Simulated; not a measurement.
# Na3VCl5, a composed functional: a self-consistent calculation at fixed positions

Program: an electronic-structure code (development build), plane waves with its own PAW datasets. The cell is a crystal's, with a point defect. It was generated, and needn't be a real material.

## Input

Lengths are in Å, energies in eV and positions fractional. Keys for the starting density, mixing and convergence are left out.

```yaml
crystal:
  lattice:
    - [-0.004431, 4.90962, 5.096522]
    - [4.796397, 0.165571, 4.926519]
    - [5.001262, 4.944483, -0.039293]
  atoms:
    - { symbol: Na, position: [0.24803, 0.264835, 0.242319] }
    - { symbol: Na, position: [0.770118, 0.772099, 0.734099] }
    - { symbol: Na, position: [0.511787, 0.516956, 0.494267] }
    - { symbol: V, position: [0.990796, 0.991274, 0.005193] }
    - { symbol: Cl, position: [0.213786, 0.780936, 0.769477] }
    - { symbol: Cl, position: [0.769859, 0.225871, 0.746462] }
    - { symbol: Cl, position: [0.772327, 0.240108, 0.227967] }
    - { symbol: Cl, position: [0.21316, 0.760913, 0.222299] }
    - { symbol: Cl, position: [0.759437, 0.76962, 0.229019] }
kpoints:
  mp_grid: { grid: [3, 4, 3], shift: [0.0, 0.5, 0.5] }
magnetization:
  spin_polarized: false
scf:
  occupations: { method: fermi_dirac }
  lower_state_search: "off"
hamiltonian:
  pseudopotentials: { kind: paw }
  xc: { exchange: { b88: 0.6, slater: 0.4 }, correlation: pbe }
basis:
  ecutwfc: 420
```

## Result

- Free energy: -12622.1657 eV per cell, -1402.4629 eV per atom (its zero depends on the PAW datasets)
- Energy extrapolated to zero smearing: -12621.9779 eV per cell
- Valence electrons: 75
- k-points at the start of the run: 18
- Spin: not polarised

Electrons near each atom are the smooth valence density's integral over a sphere (radii in Å: Na 1.40, V 1.40, Cl 1.28). The spheres may overlap, only waves up to 11 Å⁻¹ are summed, and the values aren't ionic charges.

| Atom | Electrons |
|---|---|
| Na 1 | 8.06 |
| Na 2 | 8.06 |
| Na 3 | 8.41 |
| V 4 | 12.70 |
| Cl 5 | 6.30 |
| Cl 6 | 6.27 |
| Cl 7 | 6.25 |
| Cl 8 | 6.33 |
| Cl 9 | 6.27 |

Long-wave Fourier components of the smooth valence density, as its integral over the cell times exp(-iG·r), in electrons:

| h k l | d, Å | Re | Im |
|---|---|---|---|
| 0 0 1 | 5.791 | 6.00 | -6.48 |
| 1 1 1 | 5.734 | 5.02 | 8.40 |
| 1 0 0 | 5.731 | 8.88 | 7.38 |
| 0 1 0 | 5.477 | 6.95 | 7.09 |
| 1 1 0 | 5.026 | 20.0 | 4.27 |
| 0 1 1 | 4.895 | 8.78 | 2.53 |
| 1 0 1 | 4.840 | 8.89 | -0.93 |
| 1 0 -1 | 3.584 | 26.2 | -1.62 |
| 2 1 1 | 3.536 | 26.0 | -3.75 |
| 1 1 2 | 3.516 | 17.9 | -2.72 |
| 0 1 -1 | 3.439 | 25.6 | -1.87 |
| 1 2 1 | 3.434 | 25.0 | -0.15 |
| 1 -1 0 | 3.372 | 18.1 | 0.36 |
| 2 1 0 | 3.061 | 2.36 | 0.42 |

This state isn't known to be the ground state.
